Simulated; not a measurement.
# W, a composed functional: a self-consistent calculation at fixed positions

Program: an electronic-structure code (development build), plane waves with its own PAW datasets. The system is an isolated atom, molecule or cluster in a periodic box.

## Input

Lengths are in Å, energies in eV and positions fractional. Keys for the starting density, mixing and convergence are left out.

```yaml
crystal:
  lattice:
    - [10.713471, 0.0, 0.0]
    - [0.0, 10.279289, 0.0]
    - [0.0, 0.0, 10.784248]
  atoms:
    - { symbol: W, position: [0.5, 0.5, 0.5], spin: 4.0 }
kpoints:
  mp_grid: { grid: [1, 1, 1], shift: [0, 0, 0] }
magnetization:
  spin_polarized: true
scf:
  occupations: { method: fermi_dirac }
hamiltonian:
  pseudopotentials: { kind: paw }
  xc:
    exchange: pbe
    correlation: pbe
    exx: { coeff: 0.374, omega: 0.283 }
basis:
  ecutwfc: 420
```

## Result

- Free energy: -10378.8381 eV per cell, -10378.8381 eV per atom (its zero depends on the PAW datasets)
- Energy extrapolated to zero smearing: -10378.8381 eV per cell
- Valence electrons: 14
- k-points at the start of the run: 1
- Spin: collinear
- Total spin moment of the cell: about 6.0 μB

Electrons near each atom are the smooth valence density's integral over a sphere (radii in Å: W 1.40). The spheres may overlap, only waves up to 11 Å⁻¹ are summed, and the values aren't ionic charges. The spin moments are the program's own, from other spheres that don't overlap.

| Atom | Electrons | Spin moment, μB |
|---|---|---|
| W 1 | 12.10 | 6.00 |

Long-wave Fourier components of the smooth valence density, as its integral over the cell times exp(-iG·r), in electrons:

| h k l | d, Å | Re | Im |
|---|---|---|---|
| 0 0 1 | 10.784 | -13.2 | 0.00 |
| 1 0 0 | 10.713 | -13.2 | 0.00 |
| 0 1 0 | 10.279 | -13.1 | 0.00 |
| 1 0 1 | 7.601 | 12.5 | 0.00 |
| 1 0 -1 | 7.601 | 12.5 | 0.00 |
| 0 1 1 | 7.441 | 12.4 | 0.00 |
| 0 1 -1 | 7.441 | 12.4 | 0.00 |
| 1 1 0 | 7.417 | 12.4 | 0.00 |
| 1 -1 0 | 7.417 | 12.4 | 0.00 |
| 1 1 1 | 6.111 | -11.8 | 0.00 |
| 1 1 -1 | 6.111 | -11.8 | 0.00 |
| 1 -1 1 | 6.111 | -11.8 | 0.00 |
| 1 -1 -1 | 6.111 | -11.8 | 0.00 |
| 0 0 2 | 5.392 | 11.2 | 0.00 |

This state isn't known to be the ground state.
